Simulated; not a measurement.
# MgN2Be2, a composed functional: a self-consistent calculation at fixed positions

Program: an electronic-structure code (development build), plane waves with its own PAW datasets. The cell is strained, with displaced atoms. It was generated, and needn't be a real material.

## Input

Lengths are in Å, energies in eV and positions fractional. Keys for the starting density, mixing and convergence are left out.

```yaml
crystal:
  lattice:
    - [1.453232, 2.59469, -0.065732]
    - [-1.434089, 2.583637, 0.012825]
    - [-0.135249, -0.052589, 5.205881]
  atoms:
    - { symbol: Mg, position: [0.955775, 0.999004, 0.009435] }
    - { symbol: "N", position: [0.357656, 0.303674, 0.278673] }
    - { symbol: "N", position: [0.670742, 0.716613, 0.726224] }
    - { symbol: Be, position: [0.336358, 0.332296, 0.624871] }
    - { symbol: Be, position: [0.679392, 0.647158, 0.401728] }
kpoints:
  mp_grid: { grid: [7, 7, 4], shift: [0.0, 0.0, 0.5] }
magnetization:
  spin_polarized: false
scf:
  occupations: { method: fermi_dirac }
  lower_state_search: "off"
hamiltonian:
  pseudopotentials: { kind: paw }
  xc: { exchange: r2scan, correlation: pbe }
basis:
  ecutwfc: 500
```

## Result

- Free energy: -2888.7133 eV per cell, -577.7427 eV per atom (its zero depends on the PAW datasets)
- Energy extrapolated to zero smearing: -2888.7133 eV per cell
- Valence electrons: 24
- k-points at the start of the run: 98
- Spin: not polarised

Electrons near each atom are the smooth valence density's integral over a sphere (radii in Å: Mg 1.40, N 1.02, Be 1.31). The spheres may overlap, only waves up to 11 Å⁻¹ are summed, and the values aren't ionic charges.

| Atom | Electrons |
|---|---|
| Mg 1 | 9.59 |
| N 2 | 5.15 |
| N 3 | 5.22 |
| Be 4 | 3.70 |
| Be 5 | 3.60 |

Long-wave Fourier components of the smooth valence density, as the integral over the cell of the density times exp(-iG·r), in electrons:

| h k l | d, Å | Re | Im |
|---|---|---|---|
| 0 0 1 | 5.199 | 5.13 | -0.34 |
| 0 0 2 | 2.600 | 0.75 | -0.64 |
| 1 1 0 | 2.589 | 1.96 | 2.51 |
| 1 0 0 | 2.527 | 2.65 | 2.16 |
| 0 1 0 | 2.513 | 4.59 | 0.15 |
| 1 1 -1 | 2.336 | 2.94 | 2.70 |
| 1 0 -1 | 2.325 | 10.8 | 1.72 |
| 1 1 1 | 2.299 | 10.6 | 0.61 |
| 0 1 1 | 2.295 | 1.84 | 0.04 |
| 0 1 -1 | 2.231 | 11.2 | 0.13 |
| 1 0 1 | 2.224 | 2.68 | 1.67 |
| 1 0 -2 | 1.865 | 6.11 | 2.05 |
| 1 1 -2 | 1.853 | 8.05 | 1.73 |
| 0 1 2 | 1.841 | 7.31 | -0.81 |

This state isn't known to be the ground state.
